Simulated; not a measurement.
# Rh2Ga6, PBEsol with spin-orbit coupling: a self-consistent calculation at fixed positions

Program: an electronic-structure code (development build), plane waves with its own PAW datasets. The cell is strained, with displaced atoms. It was generated, and needn't be a real material.

## Input

Lengths are in Å, energies in eV and positions fractional. Keys for the starting density, mixing and convergence are left out.

```yaml
crystal:
  lattice:
    - [3.15531, -0.00721, -0.005944]
    - [1.587944, -4.507823, 0.007688]
    - [0.015653, 0.019671, -8.308713]
  atoms:
    - { symbol: Rh, position: [0.244796, 0.528092, 0.633467], spin: 1, spin_axis: [0.00188, 0.00237, -1.0] }
    - { symbol: Rh, position: [0.755326, 0.474516, 0.13255], spin: 1, spin_axis: [0.00188, 0.00237, -1.0] }
    - { symbol: Ga, position: [0.65, 0.703238, 0.413684] }
    - { symbol: Ga, position: [0.375857, 0.261647, 0.928832] }
    - { symbol: Ga, position: [0.955308, 0.070977, 0.642358] }
    - { symbol: Ga, position: [0.041602, 0.90753, 0.133597] }
    - { symbol: Ga, position: [0.662715, 0.732391, 0.84111] }
    - { symbol: Ga, position: [0.349772, 0.277079, 0.341624] }
kpoints:
  mp_grid: { grid: [6, 4, 2], shift: [0.0, 0.0, 0.5] }
magnetization:
  noncollinear: true
  spin_orbit: true
scf:
  occupations: { method: fermi_dirac, width: 0.0156 }
hamiltonian:
  pseudopotentials: { kind: paw_fr }
  xc: pbesol
basis:
  ecutwfc: 420
```

## Result

- Free energy: -35144.2078 eV per cell, -4393.0260 eV per atom (its zero depends on the PAW datasets)
- Energy extrapolated to zero smearing: -35144.2052 eV per cell
- Valence electrons: 112
- k-points at the start of the run: 48
- Spin: spinor wavefunctions, with every site's spin moment under 0.01 μB

Electrons near each atom are the smooth valence density's integral over a sphere (radii in Å: Rh 1.40, Ga 1.40). The spheres may overlap, only waves up to 11 Å⁻¹ are summed, and the values aren't ionic charges.

| Atom | Electrons |
|---|---|
| Rh 1 | 16.58 |
| Rh 2 | 16.66 |
| Ga 3 | 12.36 |
| Ga 4 | 12.31 |
| Ga 5 | 12.19 |
| Ga 6 | 12.21 |
| Ga 7 | 12.35 |
| Ga 8 | 12.35 |

Long-wave Fourier components of the smooth valence density, as the integral over the cell of the density times exp(-iG·r), in electrons:

| h k l | d, Å | Re | Im |
|---|---|---|---|
| 0 0 1 | 8.309 | 1.10 | -0.50 |
| 0 1 0 | 4.504 | -15.2 | 1.16 |
| 0 0 2 | 4.154 | -3.20 | -10.4 |
| 0 1 -1 | 3.968 | 5.24 | -5.56 |
| 0 1 1 | 3.952 | -1.09 | -0.46 |
| 0 1 -2 | 3.061 | -1.71 | -1.99 |
| 0 1 2 | 3.046 | -0.40 | -0.92 |
| 1 1 0 | 2.982 | -4.49 | 1.93 |
| 1 0 0 | 2.974 | -3.69 | 1.53 |
| 1 1 1 | 2.809 | -9.46 | -4.81 |
| 1 1 -1 | 2.805 | 7.46 | -5.32 |
| 1 0 1 | 2.804 | 5.02 | 7.53 |
| 1 0 -1 | 2.795 | -6.00 | 6.10 |
| 0 0 3 | 2.769 | 3.28 | -1.66 |

This state isn't known to be the ground state.
